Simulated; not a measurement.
# Pb2Pd4Pr4, PBE: a self-consistent calculation at fixed positions

Program: an electronic-structure code (development build), plane waves with its own PAW datasets. The cell is strained, with displaced atoms. It was generated, and needn't be a real material.

## Input

Lengths are in Å, energies in eV and positions fractional. Keys for the starting density, mixing and convergence are left out.

```yaml
crystal:
  lattice:
    - [8.01078, -0.0452, -0.022131]
    - [-0.0452, 8.025862, -0.02355]
    - [-0.010778, -0.011468, 3.927749]
  atoms:
    - { symbol: Pb, position: [0.983765, 0.018398, 0.939191] }
    - { symbol: Pb, position: [0.493027, 0.479524, 0.034671] }
    - { symbol: Pd, position: [0.400685, 0.884893, 0.002814] }
    - { symbol: Pd, position: [0.129915, 0.392818, 0.965747] }
    - { symbol: Pd, position: [0.629445, 0.135921, 0.022136] }
    - { symbol: Pd, position: [0.871763, 0.620887, 0.00221] }
    - { symbol: Pr, position: [0.13964, 0.703908, 0.504161] }
    - { symbol: Pr, position: [0.313737, 0.164385, 0.517152] }
    - { symbol: Pr, position: [0.833522, 0.314377, 0.533798] }
    - { symbol: Pr, position: [0.692715, 0.816301, 0.4856] }
kpoints:
  mp_grid: { grid: [3, 3, 5], shift: [0.0, 0.0, 0.0] }
magnetization:
  spin_polarized: false
scf:
  occupations: { method: fermi_dirac }
  lower_state_search: "off"
hamiltonian:
  pseudopotentials: { kind: paw }
  xc: pbe
basis:
  ecutwfc: 420
```

## Result

- Free energy: -79447.3279 eV per cell, -7944.7328 eV per atom (its zero depends on the PAW datasets)
- Energy extrapolated to zero smearing: -79446.4133 eV per cell
- Valence electrons: 152
- k-points at the start of the run: 23
- Spin: not polarised

Electrons near each atom are the smooth valence density's integral over a sphere (radii in Å: Pb 1.40, Pd 1.40, Pr 1.40). The spheres may overlap, only waves up to 11 Å⁻¹ are summed, and the values aren't ionic charges.

| Atom | Electrons |
|---|---|
| Pb 1 | 12.14 |
| Pb 2 | 12.02 |
| Pd 3 | 17.25 |
| Pd 4 | 17.28 |
| Pd 5 | 17.31 |
| Pd 6 | 17.35 |
| Pr 7 | 10.39 |
| Pr 8 | 10.39 |
| Pr 9 | 10.44 |
| Pr 10 | 10.42 |

Long-wave Fourier components of the smooth valence density, as its integral over the cell times exp(-iG·r), in electrons:

| h k l | d, Å | Re | Im |
|---|---|---|---|
| 0 1 0 | 8.025 | 1.03 | -2.48 |
| 1 0 0 | 8.010 | 2.42 | 4.28 |
| 1 -1 0 | 5.702 | -16.3 | -1.38 |
| 1 1 0 | 5.638 | -18.9 | 3.16 |
| 0 2 0 | 4.013 | 1.48 | 0.25 |
| 2 0 0 | 4.005 | 4.70 | 1.69 |
| 0 0 1 | 3.928 | 42.9 | 4.08 |
| 1 -2 0 | 3.604 | -19.4 | 1.08 |
| 2 -1 0 | 3.600 | 15.2 | 0.06 |
| 1 2 0 | 3.572 | 17.8 | -10.0 |
| 2 1 0 | 3.568 | -13.9 | 5.46 |
| 0 1 -1 | 3.536 | -6.37 | -4.09 |
| 1 0 -1 | 3.534 | -7.93 | -7.49 |
| 0 1 1 | 3.520 | -0.02 | -1.68 |

This state isn't known to be the ground state.
